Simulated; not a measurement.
# O6La2Co, PBE: a self-consistent calculation at fixed positions

Program: an electronic-structure code (development build), plane waves with its own PAW datasets. The cell is a known structure type with other elements put in, at an estimated volume. It was generated, and needn't be a real material.

## Input

Lengths are in Å, energies in eV and positions fractional. Keys for the starting density, mixing and convergence are left out.

```yaml
crystal:
  lattice:
    - [0.0, 4.097801, 0.0]
    - [4.097801, 0.0, 0.0]
    - [2.0489, 2.0489, -8.012208]
  atoms:
    - { symbol: O, position: [0.31, 0.31, 0.88] }
    - { symbol: O, position: [0.69, 0.19, 0.12] }
    - { symbol: O, position: [0.81, 0.81, 0.88] }
    - { symbol: O, position: [0.19, 0.69, 0.12] }
    - { symbol: O, position: [0.75, 0.25, 0.5] }
    - { symbol: O, position: [0.25, 0.75, 0.5] }
    - { symbol: La, position: [0.174, 0.174, 0.652] }
    - { symbol: La, position: [0.826, 0.826, 0.348] }
    - { symbol: Co, position: [0.5, 0.5, 0.0] }
kpoints:
  mp_grid: { grid: [5, 5, 3], shift: [0.5, 0.5, 0.0] }
magnetization:
  spin_polarized: false
scf:
  occupations: { method: fermi_dirac }
  lower_state_search: "off"
hamiltonian:
  pseudopotentials: { kind: paw }
  xc: pbe
basis:
  ecutwfc: 420
```

## Result

- Free energy: -21034.1701 eV per cell, -2337.1300 eV per atom (its zero depends on the PAW datasets)
- Energy extrapolated to zero smearing: -21034.0970 eV per cell
- Valence electrons: 75
- k-points at the start of the run: 24
- Spin: not polarised

Electrons near each atom are the smooth valence density's integral over a sphere (radii in Å: O 0.95, La 1.40, Co 1.39). The spheres may overlap, only waves up to 11 Å⁻¹ are summed, and the values aren't ionic charges.

| Atom | Electrons |
|---|---|
| O 1 | 5.56 |
| O 2 | 5.56 |
| O 3 | 5.56 |
| O 4 | 5.56 |
| O 5 | 5.70 |
| O 6 | 5.70 |
| La 7 | 8.35 |
| La 8 | 8.35 |
| Co 9 | 18.41 |

Long-wave Fourier components of the smooth valence density, as its integral over the cell times exp(-iG·r), in electrons:

| h k l | d, Å | Re | Im |
|---|---|---|---|
| 0 0 1 | 8.012 | 10.5 | 0.00 |
| 0 0 2 | 4.006 | 21.8 | 0.00 |
| 0 1 0 | 3.970 | -8.34 | 0.00 |
| 0 1 1 | 3.970 | -8.34 | 0.00 |
| 1 0 0 | 3.970 | -8.34 | 0.00 |
| 1 0 1 | 3.970 | -8.34 | 0.00 |
| 0 1 2 | 3.251 | -21.9 | 0.00 |
| 0 1 -1 | 3.251 | -21.9 | 0.00 |
| 1 0 2 | 3.251 | -21.9 | 0.00 |
| 1 0 -1 | 3.251 | -21.9 | 0.00 |
| 1 1 1 | 2.898 | 10.8 | 0.00 |
| 1 -1 0 | 2.898 | 10.8 | 0.00 |
| 1 1 0 | 2.725 | 16.3 | 11.5 |
| 1 1 2 | 2.725 | 16.3 | -11.5 |

This state isn't known to be the ground state.
